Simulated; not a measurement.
# Ru2InSi2, HSE06: a self-consistent calculation at fixed positions

Program: an electronic-structure code (development build), plane waves with its own PAW datasets. The cell is a known structure type with other elements put in, then strained and with its atoms displaced. It was generated, and needn't be a real material.

## Input

Lengths are in Å, energies in eV and positions fractional. Keys for the starting density, mixing and convergence are left out.

```yaml
crystal:
  lattice:
    - [-0.049755, 4.020187, -0.035573]
    - [4.058445, -0.049755, -0.014221]
    - [2.021853, 2.029012, -5.035546]
  atoms:
    - { symbol: Ru, position: [0.79561, 0.260885, 0.498083] }
    - { symbol: Ru, position: [0.164812, 0.781414, 0.517489] }
    - { symbol: In, position: [0.023512, 0.010114, 0.990684] }
    - { symbol: Si, position: [0.405721, 0.390609, 0.26236] }
    - { symbol: Si, position: [0.636618, 0.665021, 0.756931] }
kpoints:
  mp_grid: { grid: [3, 3, 2], shift: [0, 0, 0] }
magnetization:
  spin_polarized: false
scf:
  occupations: { method: fermi_dirac }
hamiltonian:
  pseudopotentials: { kind: paw }
  xc: hse06
basis:
  ecutwfc: 420
```

## Result

The hybrid ran on the mesh above. Its free energy and density were then corrected to a 5×5×4 mesh, by adding the change that a PBE run showed between the two meshes.

- Free energy: -18634.6835 eV per cell, -3726.9367 eV per atom (its zero depends on the PAW datasets)
- Valence electrons: 53
- k-points at the start of the run: 10
- Spin: not polarised

Electrons near each atom are the smooth valence density's integral over a sphere (radii in Å: Ru 1.40, In 1.40, Si 1.40). The spheres may overlap, only waves up to 11 Å⁻¹ are summed, and the values aren't ionic charges.

| Atom | Electrons |
|---|---|
| Ru 1 | 15.66 |
| Ru 2 | 15.77 |
| In 3 | 11.28 |
| Si 4 | 3.90 |
| Si 5 | 4.38 |

Long-wave Fourier components of the smooth valence density, as its integral over the cell times exp(-iG·r), in electrons:

| h k l | d, Å | Re | Im |
|---|---|---|---|
| 0 0 1 | 5.010 | -16.2 | 1.91 |
| 0 1 1 | 3.770 | 3.42 | 1.10 |
| 1 0 1 | 3.753 | -1.34 | -0.96 |
| 0 1 0 | 3.751 | 8.08 | -0.35 |
| 1 0 0 | 3.707 | 15.3 | 0.20 |
| 1 -1 0 | 2.891 | -6.93 | -4.84 |
| 1 1 1 | 2.821 | -8.87 | -0.79 |
| 1 0 2 | 2.591 | 12.2 | -0.37 |
| 0 1 2 | 2.588 | 10.4 | -0.60 |
| 0 1 -1 | 2.570 | 7.32 | -0.93 |
| 1 0 -1 | 2.547 | -0.23 | -2.72 |
| 1 -1 1 | 2.512 | 20.6 | 2.90 |
| 0 0 2 | 2.505 | 20.9 | -0.70 |
| 1 -1 -1 | 2.496 | 19.2 | 3.26 |

This state isn't known to be the ground state.
